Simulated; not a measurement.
# Ga4Cl8H4, a composed functional: a self-consistent calculation at fixed positions

Program: an electronic-structure code (development build), plane waves with its own PAW datasets. The cell is a known structure type with other elements put in, at an estimated volume, with no exact symmetry. It was generated, and needn't be a real material.

## Input

Lengths are in Å, energies in eV and positions fractional. Keys for the starting density, mixing and convergence are left out.

```yaml
crystal:
  lattice:
    - [6.12769387, -0.00233593, -0.00189076]
    - [3.06609413, -5.88217993, -0.00112038]
    - [0.60306545, -0.00051954, -9.74933763]
  atoms:
    - { symbol: Ga, position: [0.326201, 0.744186, 0.420529] }
    - { symbol: Ga, position: [0.926228, 0.73254, 0.078245] }
    - { symbol: Ga, position: [0.670878, 0.264685, 0.578236] }
    - { symbol: Ga, position: [0.074315, 0.258627, 0.91945] }
    - { symbol: Cl, position: [0.964715, 0.782328, 0.41827] }
    - { symbol: Cl, position: [0.261031, 0.771807, 0.082254] }
    - { symbol: Cl, position: [0.033338, 0.232993, 0.579258] }
    - { symbol: Cl, position: [0.747365, 0.220277, 0.922874] }
    - { symbol: Cl, position: [0.445502, 0.636549, 0.643478] }
    - { symbol: Cl, position: [0.912937, 0.637474, 0.856498] }
    - { symbol: Cl, position: [0.567356, 0.361846, 0.357406] }
    - { symbol: Cl, position: [0.081445, 0.360838, 0.140288] }
    - { symbol: H, position: [0.420708, 0.874368, 0.36959] }
    - { symbol: H, position: [0.69886, 0.880614, 0.131063] }
    - { symbol: H, position: [0.581293, 0.114966, 0.632874] }
    - { symbol: H, position: [0.296635, 0.120375, 0.865916] }
kpoints:
  mp_grid: { grid: [4, 3, 2], shift: [0.0, 0.0, 0.5] }
magnetization:
  spin_polarized: false
scf:
  occupations: { method: fermi_dirac }
  lower_state_search: "off"
hamiltonian:
  pseudopotentials: { kind: paw }
  xc: { exchange: { rpw86: 0.87, b88: 0.13 }, correlation: pbe }
basis:
  ecutwfc: 420
```

## Result

- Free energy: -24065.0656 eV per cell, -1504.0666 eV per atom (its zero depends on the PAW datasets)
- Energy extrapolated to zero smearing: -24065.0656 eV per cell
- Valence electrons: 112
- k-points at the start of the run: 12
- Spin: not polarised

Electrons near each atom are the smooth valence density's integral over a sphere (radii in Å: Ga 1.40, Cl 1.28, H 0.66). The spheres may overlap, only waves up to 11 Å⁻¹ are summed, and the values aren't ionic charges.

| Atom | Electrons |
|---|---|
| Ga 1 | 12.61 |
| Ga 2 | 12.56 |
| Ga 3 | 12.56 |
| Ga 4 | 12.63 |
| Cl 5 | 6.28 |
| Cl 6 | 6.24 |
| Cl 7 | 6.27 |
| Cl 8 | 6.27 |
| Cl 9 | 6.27 |
| Cl 10 | 6.27 |
| Cl 11 | 6.27 |
| Cl 12 | 6.28 |
| H 13 | 0.83 |
| H 14 | 0.79 |
| H 15 | 0.74 |
| H 16 | 0.82 |

Long-wave Fourier components of the smooth valence density, as its integral over the cell times exp(-iG·r), in electrons:

| h k l | d, Å | Re | Im |
|---|---|---|---|
| 0 0 1 | 9.749 | 0.06 | -0.07 |
| 0 1 0 | 5.881 | -12.1 | -0.09 |
| 1 1 0 | 5.428 | 16.5 | -1.30 |
| 1 0 0 | 5.425 | 17.3 | 0.55 |
| 0 1 1 | 5.036 | 19.9 | -0.20 |
| 0 1 -1 | 5.036 | -20.4 | 0.30 |
| 0 0 2 | 4.875 | 30.3 | 0.12 |
| 1 1 1 | 4.857 | -21.1 | -0.31 |
| 1 0 1 | 4.855 | 20.1 | -0.10 |
| 1 1 -1 | 4.635 | -39.0 | 0.65 |
| 1 0 -1 | 4.633 | 37.4 | -0.11 |
| 0 1 2 | 3.753 | 2.10 | 1.02 |
| 0 1 -2 | 3.753 | 2.18 | -1.81 |
| 1 1 2 | 3.730 | 16.4 | 0.47 |

This state isn't known to be the ground state.
